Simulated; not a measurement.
# Pb2CoTeO6, r2SCANh: a self-consistent calculation at fixed positions

Program: an electronic-structure code (development build), plane waves with its own PAW datasets. The cell matches entry 2002812 of the Crystallography Open Database, at 0.990 times its volume per atom.

## Input

Lengths are in Å, energies in eV and positions fractional. Keys for the starting density, mixing and convergence are left out.

```yaml
crystal:
  lattice:
    - [-2.820843, 2.820843, 3.988076]
    - [2.820843, -2.820843, 3.988076]
    - [2.820843, 2.820843, -3.988076]
  atoms:
    - { symbol: Pb, position: [0.25, 0.75, 0.5] }
    - { symbol: Pb, position: [0.75, 0.25, 0.5] }
    - { symbol: Co, position: [0.0, 0.0, 0.0] }
    - { symbol: Te, position: [0.5, 0.5, 0.0] }
    - { symbol: O, position: [0.26145, 0.26145, 0.5229] }
    - { symbol: O, position: [0.26145, 0.73855, 0.0] }
    - { symbol: O, position: [0.73855, 0.73855, 0.4771] }
    - { symbol: O, position: [0.73855, 0.26145, 0.0] }
    - { symbol: O, position: [0.2596, 0.2596, 0.0] }
    - { symbol: O, position: [0.7404, 0.7404, 0.0] }
kpoints:
  mp_grid: { grid: [2, 2, 3], shift: [0, 0, 0] }
magnetization:
  spin_polarized: false
scf:
  occupations: { method: fermi_dirac }
hamiltonian:
  pseudopotentials: { kind: paw }
  xc: r2scanh
basis:
  ecutwfc: 500
```

## Result

The hybrid ran on the mesh above. Its free energy and density were then corrected to a 4×4×5 mesh, by adding the change that an r2SCAN run showed between the two meshes.

- Free energy: -39369.8957 eV per cell, -3936.9896 eV per atom (its zero depends on the PAW datasets)
- Valence electrons: 97
- k-points at the start of the run: 6
- Spin: not polarised

Electrons near each atom are the smooth valence density's integral over a sphere (radii in Å: Pb 1.40, Co 1.39, Te 1.40, O 0.95). The spheres may overlap, only waves up to 11 Å⁻¹ are summed, and the values aren't ionic charges.

| Atom | Electrons |
|---|---|
| Pb 1 | 11.73 |
| Pb 2 | 11.73 |
| Co 3 | 16.52 |
| Te 4 | 15.46 |
| O 5 | 5.78 |
| O 6 | 5.78 |
| O 7 | 5.78 |
| O 8 | 5.78 |
| O 9 | 5.78 |
| O 10 | 5.78 |

Long-wave Fourier components of the smooth valence density, as its integral over the cell times exp(-iG·r), in electrons:

| h k l | d, Å | Re | Im |
|---|---|---|---|
| 0 1 0 | 4.606 | 0.36 | 0.00 |
| 0 1 -1 | 4.606 | 0.36 | 0.00 |
| 1 0 0 | 4.606 | 0.36 | 0.00 |
| 1 0 -1 | 4.606 | 0.36 | 0.00 |
| 1 -1 0 | 3.989 | 16.8 | 0.00 |
| 0 0 1 | 3.989 | 16.8 | 0.00 |
| 1 1 -1 | 3.988 | 16.7 | 0.00 |
| 1 -1 1 | 2.821 | 26.1 | 0.00 |
| 1 -1 -1 | 2.821 | 26.1 | 0.00 |
| 0 2 -1 | 2.820 | 26.1 | 0.00 |
| 1 1 0 | 2.820 | 26.1 | 0.00 |
| 1 1 -2 | 2.820 | 26.1 | 0.00 |
| 2 0 -1 | 2.820 | 26.1 | 0.00 |
| 1 -2 0 | 2.406 | 4.19 | 0.00 |

This state isn't known to be the ground state.
